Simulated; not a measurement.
# MnAgSb, a composed functional: a self-consistent calculation at fixed positions

Program: an electronic-structure code (development build), plane waves with its own PAW datasets. The cell is a known structure type with other elements put in, then strained and with its atoms displaced. It was generated, and needn't be a real material.

## Input

Lengths are in Å, energies in eV and positions fractional. Keys for the starting density, mixing and convergence are left out.

```yaml
crystal:
  lattice:
    - [-0.004476, 3.2308, 3.194069]
    - [3.243311, -0.004577, 3.19417]
    - [3.253216, 3.240806, -0.014482]
  atoms:
    - { symbol: Mn, position: [0.537724, 0.493549, 0.518908] }
    - { symbol: Ag, position: [0.230595, 0.257205, 0.239044] }
    - { symbol: Sb, position: [0.021412, 0.9975, 0.982865] }
kpoints:
  mp_grid: { grid: [5, 5, 5], shift: [0.0, 0.5, 0.0] }
magnetization:
  spin_polarized: false
scf:
  occupations: { method: gaussian, width: 0.1954 }
  lower_state_search: "off"
hamiltonian:
  pseudopotentials: { kind: paw }
  xc: { exchange: { pbe: 0.69, b88: 0.31 }, correlation: pbe }
basis:
  ecutwfc: 420
```

## Result

- Free energy: -17984.8650 eV per cell, -5994.9550 eV per atom (its zero depends on the PAW datasets)
- Energy extrapolated to zero smearing: -17984.7537 eV per cell
- Valence electrons: 49
- k-points at the start of the run: 63
- Spin: not polarised

Electrons near each atom are the smooth valence density's integral over a sphere (radii in Å: Mn 1.40, Ag 1.40, Sb 1.40). The spheres may overlap, only waves up to 11 Å⁻¹ are summed, and the values aren't ionic charges.

| Atom | Electrons |
|---|---|
| Mn 1 | 14.04 |
| Ag 2 | 18.24 |
| Sb 3 | 13.04 |

Long-wave Fourier components of the smooth valence density, as its integral over the cell times exp(-iG·r), in electrons:

| h k l | d, Å | Re | Im |
|---|---|---|---|
| 0 0 1 | 3.743 | -0.26 | -11.8 |
| 0 1 0 | 3.728 | -1.93 | -14.7 |
| 1 0 0 | 3.727 | 0.71 | -12.9 |
| 1 1 1 | 3.720 | -2.79 | 17.7 |
| 0 1 1 | 3.251 | 6.85 | -0.02 |
| 1 0 1 | 3.238 | 6.49 | -6.60 |
| 1 1 0 | 3.201 | 6.65 | -4.24 |
| 1 1 2 | 2.296 | 24.2 | -0.86 |
| 1 -1 0 | 2.292 | 24.7 | -1.73 |
| 1 0 -1 | 2.286 | 24.9 | -2.11 |
| 0 1 -1 | 2.282 | 24.9 | -0.38 |
| 1 2 1 | 2.276 | 24.7 | -1.31 |
| 2 1 1 | 2.271 | 23.3 | -2.87 |
| 0 1 2 | 1.961 | -2.46 | 10.8 |

This state isn't known to be the ground state.
